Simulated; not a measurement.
# PtCoF6, r2SCAN: a self-consistent calculation at fixed positions

Program: an electronic-structure code (development build), plane waves with its own PAW datasets. The cell is strained, with displaced atoms. It was generated, and needn't be a real material.

## Input

Lengths are in Å, energies in eV and positions fractional. Keys for the starting density, mixing and convergence are left out.

```yaml
crystal:
  lattice:
    - [5.054538, 0.052918, -0.016356]
    - [-2.481441, 4.203756, 0.027687]
    - [-0.04561, -2.7994, 4.583856]
  atoms:
    - { symbol: Pt, position: [0.998402, 0.008619, 0.982996] }
    - { symbol: Co, position: [0.512566, 0.014688, 0.48932] }
    - { symbol: F, position: [0.239972, 0.844893, 0.734617] }
    - { symbol: F, position: [0.912484, 0.111119, 0.749265] }
    - { symbol: F, position: [0.623691, 0.512244, 0.771171] }
    - { symbol: F, position: [0.778267, 0.113501, 0.246128] }
    - { symbol: F, position: [0.088294, 0.876914, 0.241509] }
    - { symbol: F, position: [0.342777, 0.465195, 0.229672] }
kpoints:
  mp_grid: { grid: [4, 5, 4], shift: [0.0, 0.5, 0.5] }
magnetization:
  spin_polarized: false
scf:
  occupations: { method: fermi_dirac }
  lower_state_search: "off"
hamiltonian:
  pseudopotentials: { kind: paw }
  xc: r2scan
basis:
  ecutwfc: 500
```

## Result

- Free energy: -22519.7876 eV per cell, -2814.9735 eV per atom (its zero depends on the PAW datasets)
- Energy extrapolated to zero smearing: -22519.6973 eV per cell
- Valence electrons: 77
- k-points at the start of the run: 40
- Spin: not polarised

Electrons near each atom are the smooth valence density's integral over a sphere (radii in Å: Pt 1.40, Co 1.39, F 0.96). The spheres may overlap, only waves up to 11 Å⁻¹ are summed, and the values aren't ionic charges.

| Atom | Electrons |
|---|---|
| Pt 1 | 18.76 |
| Co 2 | 16.45 |
| F 3 | 6.72 |
| F 4 | 7.01 |
| F 5 | 6.78 |
| F 6 | 6.82 |
| F 7 | 6.78 |
| F 8 | 6.86 |

Long-wave Fourier components of the smooth valence density, as the integral over the cell of the density times exp(-iG·r), in electrons:

| h k l | d, Å | Re | Im |
|---|---|---|---|
| 0 0 1 | 4.597 | 0.87 | 0.46 |
| 1 0 0 | 4.173 | 3.43 | 0.26 |
| 1 -1 0 | 4.115 | 3.64 | 2.28 |
| 0 1 -1 | 4.033 | 0.13 | 0.75 |
| 1 0 -1 | 3.699 | 28.4 | -1.04 |
| 1 -1 1 | 3.631 | 32.1 | 2.37 |
| 0 1 0 | 3.620 | 30.3 | -1.34 |
| 1 0 1 | 2.708 | 17.6 | -0.01 |
| 1 -1 -1 | 2.703 | 18.2 | -0.12 |
| 0 1 -2 | 2.660 | 15.4 | -4.28 |
| 2 -1 0 | 2.527 | 10.2 | 2.05 |
| 1 1 -1 | 2.485 | 4.81 | -5.42 |
| 1 -2 1 | 2.440 | 4.69 | 4.41 |
| 1 0 -2 | 2.335 | -3.16 | 1.94 |

This state isn't known to be the ground state. Spin polarisation was switched off, and a magnetic state may lie much lower.
